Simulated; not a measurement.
# Bi4Cl4S4, a composed functional: a self-consistent calculation at fixed positions

Program: an electronic-structure code (development build), plane waves with its own PAW datasets. The cell is a slab in vacuum. It was generated, and needn't be a real material.

## Input

Lengths are in Å, energies in eV and positions fractional. Keys for the starting density, mixing and convergence are left out.

```yaml
crystal:
  lattice:
    - [4.050062, 0.0, 0.0]
    - [-0.037791, 10.004678, 0.0]
    - [0.0, 0.0, 20.755611]
  atoms:
    - { symbol: Bi, position: [0.264969, 0.860132, 0.176728] }
    - { symbol: Bi, position: [0.758299, 0.142711, 0.062776] }
    - { symbol: Bi, position: [0.234781, 0.628082, 0.359415] }
    - { symbol: Bi, position: [0.8312, 0.338706, 0.249949] }
    - { symbol: Cl, position: [0.211757, 0.214037, 0.301723] }
    - { symbol: Cl, position: [0.700553, 0.810486, 0.300426] }
    - { symbol: Cl, position: [0.218087, 0.288311, 0.117926] }
    - { symbol: Cl, position: [0.723704, 0.717205, 0.112716] }
    - { symbol: S, position: [0.277206, 0.957485, 0.025491] }
    - { symbol: S, position: [0.727717, 0.024469, 0.209691] }
    - { symbol: S, position: [0.219472, 0.555352, 0.21998] }
    - { symbol: S, position: [0.727329, 0.471331, 0.016226] }
kpoints:
  mp_grid: { grid: [5, 2, 1], shift: [0.0, 0.0, 0.0] }
magnetization:
  spin_polarized: false
scf:
  occupations: { method: fermi_dirac }
  lower_state_search: "off"
hamiltonian:
  pseudopotentials: { kind: paw }
  xc: { exchange: { slater: 0.26, rpw86: 0.74 }, correlation: vwn5 }
basis:
  ecutwfc: 420
```

## Result

- Free energy: -57859.8230 eV per cell, -4821.6519 eV per atom (its zero depends on the PAW datasets)
- Energy extrapolated to zero smearing: -57859.6581 eV per cell
- Valence electrons: 112
- k-points at the start of the run: 6
- Spin: not polarised

Electrons near each atom are the smooth valence density's integral over a sphere (radii in Å: Bi 1.40, Cl 1.28, S 1.32). The spheres may overlap, only waves up to 11 Å⁻¹ are summed, and the values aren't ionic charges.

| Atom | Electrons |
|---|---|
| Bi 1 | 12.59 |
| Bi 2 | 12.57 |
| Bi 3 | 12.57 |
| Bi 4 | 12.74 |
| Cl 5 | 6.34 |
| Cl 6 | 6.14 |
| Cl 7 | 6.22 |
| Cl 8 | 6.16 |
| S 9 | 5.07 |
| S 10 | 5.26 |
| S 11 | 5.09 |
| S 12 | 4.77 |

Long-wave Fourier components of the smooth valence density, as the integral over the cell of the density times exp(-iG·r), in electrons:

| h k l | d, Å | Re | Im |
|---|---|---|---|
| 0 0 1 | 20.756 | 31.2 | -80.2 |
| 0 0 2 | 10.378 | -23.6 | -20.2 |
| 0 1 0 | 10.005 | 1.69 | -0.52 |
| 0 1 1 | 9.012 | 16.7 | -9.14 |
| 0 1 -1 | 9.012 | 12.4 | -11.6 |
| 0 1 2 | 7.203 | -1.84 | -21.5 |
| 0 1 -2 | 7.203 | 13.5 | 13.5 |
| 0 0 3 | 6.918 | 9.98 | -1.60 |
| 0 1 3 | 5.690 | -5.33 | -9.71 |
| 0 1 -3 | 5.690 | -12.7 | 0.26 |
| 0 0 4 | 5.189 | 3.54 | -15.8 |
| 0 2 0 | 5.002 | -12.9 | 0.19 |
| 0 2 1 | 4.863 | 6.97 | 18.9 |
| 0 2 -1 | 4.863 | -2.90 | -9.65 |

This state isn't known to be the ground state.
